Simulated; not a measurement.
# Rb4Ga4H8, r2SCAN: a self-consistent calculation at fixed positions

Program: an electronic-structure code (development build), plane waves with its own PAW datasets. The cell matches entry 4106786 of the Crystallography Open Database, at 0.973 times its volume per atom.

## Input

Lengths are in Å, energies in eV and positions fractional. Keys for the starting density, mixing and convergence are left out.

```yaml
crystal:
  lattice:
    - [7.386712, 0.0, 0.0]
    - [0.0, 4.443563, 0.0]
    - [0.0, 0.0, 9.46093]
  atoms:
    - { symbol: Rb, position: [0.3828, 0.25, 0.1734] }
    - { symbol: Rb, position: [0.1172, 0.75, 0.6734] }
    - { symbol: Rb, position: [0.8828, 0.25, 0.3266] }
    - { symbol: Rb, position: [0.6172, 0.75, 0.8266] }
    - { symbol: Ga, position: [0.4365, 0.25, 0.5351] }
    - { symbol: Ga, position: [0.0635, 0.75, 0.0351] }
    - { symbol: Ga, position: [0.9365, 0.25, 0.9649] }
    - { symbol: Ga, position: [0.5635, 0.75, 0.4649] }
    - { symbol: H, position: [0.2229, 0.25, 0.4822] }
    - { symbol: H, position: [0.2771, 0.75, 0.9822] }
    - { symbol: H, position: [0.7229, 0.25, 0.0178] }
    - { symbol: H, position: [0.7771, 0.75, 0.5178] }
    - { symbol: H, position: [0.1044, 0.75, 0.2056] }
    - { symbol: H, position: [0.3956, 0.25, 0.7056] }
    - { symbol: H, position: [0.6044, 0.75, 0.2944] }
    - { symbol: H, position: [0.8956, 0.25, 0.7944] }
kpoints:
  mp_grid: { grid: [3, 4, 2], shift: [0.0, 0.0, 0.0] }
magnetization:
  spin_polarized: false
scf:
  occupations: { method: fermi_dirac }
  lower_state_search: "off"
hamiltonian:
  pseudopotentials: { kind: paw }
  xc: r2scan
basis:
  ecutwfc: 500
```

## Result

- Free energy: -28405.4388 eV per cell, -1775.3399 eV per atom (its zero depends on the PAW datasets)
- Energy extrapolated to zero smearing: -28405.4388 eV per cell
- Valence electrons: 96
- k-points at the start of the run: 12
- Spin: not polarised

Electrons near each atom are the smooth valence density's integral over a sphere (radii in Å: Rb 1.40, Ga 1.40, H 0.66). The spheres may overlap, only waves up to 11 Å⁻¹ are summed, and the values aren't ionic charges.

| Atom | Electrons |
|---|---|
| Rb 1 | 7.47 |
| Rb 2 | 7.47 |
| Rb 3 | 7.47 |
| Rb 4 | 7.47 |
| Ga 5 | 12.37 |
| Ga 6 | 12.37 |
| Ga 7 | 12.37 |
| Ga 8 | 12.37 |
| H 9 | 0.68 |
| H 10 | 0.68 |
| H 11 | 0.68 |
| H 12 | 0.68 |
| H 13 | 0.67 |
| H 14 | 0.67 |
| H 15 | 0.67 |
| H 16 | 0.67 |

Long-wave Fourier components of the smooth valence density, as its integral over the cell times exp(-iG·r), in electrons:

| h k l | d, Å | Re | Im |
|---|---|---|---|
| 1 0 1 | 5.822 | 32.7 | 0.00 |
| 1 0 -1 | 5.822 | 32.7 | 0.00 |
| 0 0 2 | 4.731 | 26.3 | 0.00 |
| 0 1 1 | 4.022 | -7.75 | 0.00 |
| 0 1 -1 | 4.022 | 7.75 | 0.00 |
| 1 0 2 | 3.984 | -19.5 | 0.00 |
| 1 0 -2 | 3.984 | 19.5 | 0.00 |
| 2 0 0 | 3.693 | 27.9 | 0.00 |
| 1 1 1 | 3.532 | 12.5 | 0.00 |
| 1 1 -1 | 3.532 | 12.5 | 0.00 |
| 1 -1 1 | 3.532 | -12.5 | 0.00 |
| 1 -1 -1 | 3.532 | -12.5 | 0.00 |
| 2 0 1 | 3.441 | 7.90 | 0.00 |
| 2 0 -1 | 3.441 | -7.90 | 0.00 |

This state isn't known to be the ground state.
